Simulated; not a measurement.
# Tb3Co3Sn3, PBE: a self-consistent calculation at fixed positions

Program: an electronic-structure code (development build), plane waves with its own PAW datasets. The cell is a known structure type with other elements put in, then strained and with its atoms displaced. It was generated, and needn't be a real material.

## Input

Lengths are in Å, energies in eV and positions fractional. Keys for the starting density, mixing and convergence are left out.

```yaml
crystal:
  lattice:
    - [7.776929, -0.163629, -0.081776]
    - [-4.030171, 6.586363, -0.150961]
    - [-0.040939, -0.110904, 3.809961]
  atoms:
    - { symbol: Tb, position: [0.578083, 0.965058, 0.514734] }
    - { symbol: Tb, position: [0.381168, 0.3925, 0.59047] }
    - { symbol: Tb, position: [0.050632, 0.632744, 0.520569] }
    - { symbol: Co, position: [0.967316, 0.964702, 0.489009] }
    - { symbol: Sn, position: [0.205194, 0.954471, 0.957383] }
    - { symbol: Sn, position: [0.699719, 0.691662, 0.923723] }
    - { symbol: Sn, position: [0.972445, 0.265472, 0.048429] }
    - { symbol: Co, position: [0.331829, 0.672011, 0.955938] }
    - { symbol: Co, position: [0.646237, 0.301189, 0.994937] }
kpoints:
  mp_grid: { grid: [3, 3, 5], shift: [0.5, 0.5, 0.5] }
magnetization:
  spin_polarized: false
scf:
  occupations: { method: fermi_dirac }
  lower_state_search: "off"
hamiltonian:
  pseudopotentials: { kind: paw }
  xc: pbe
basis:
  ecutwfc: 420
```

## Result

- Free energy: -63267.8294 eV per cell, -7029.7588 eV per atom (its zero depends on the PAW datasets)
- Energy extrapolated to zero smearing: -63266.5956 eV per cell
- Valence electrons: 150
- k-points at the start of the run: 23
- Spin: not polarised

Electrons near each atom are the smooth valence density's integral over a sphere (radii in Å: Tb 1.40, Co 1.39, Sn 1.40). The spheres may overlap, only waves up to 11 Å⁻¹ are summed, and the values aren't ionic charges.

| Atom | Electrons |
|---|---|
| Tb 1 | 16.94 |
| Tb 2 | 17.00 |
| Tb 3 | 17.10 |
| Co 4 | 16.54 |
| Sn 5 | 12.45 |
| Sn 6 | 12.41 |
| Sn 7 | 12.29 |
| Co 8 | 16.67 |
| Co 9 | 16.33 |

Long-wave Fourier components of the smooth valence density, as the integral over the cell of the density times exp(-iG·r), in electrons:

| h k l | d, Å | Re | Im |
|---|---|---|---|
| 1 -1 0 | 6.800 | -3.28 | 2.80 |
| 1 0 0 | 6.542 | -1.42 | -4.72 |
| 0 1 0 | 6.492 | 1.17 | 10.7 |
| 2 -1 0 | 3.885 | 7.74 | -5.71 |
| 1 -2 0 | 3.853 | 8.79 | 4.17 |
| 0 0 1 | 3.804 | 2.32 | 18.0 |
| 1 1 0 | 3.712 | 21.8 | 15.4 |
| 2 -2 0 | 3.400 | 16.0 | -5.48 |
| 0 1 -1 | 3.370 | -7.16 | -1.29 |
| 1 0 -1 | 3.362 | -18.6 | 13.4 |
| 1 -1 1 | 3.335 | -10.4 | 2.65 |
| 1 -1 -1 | 3.305 | -14.2 | -9.60 |
| 2 0 0 | 3.271 | 13.4 | -8.45 |
| 0 2 0 | 3.246 | -1.05 | 8.14 |

This state isn't known to be the ground state. Spin polarisation was switched off, and a magnetic state may lie much lower.
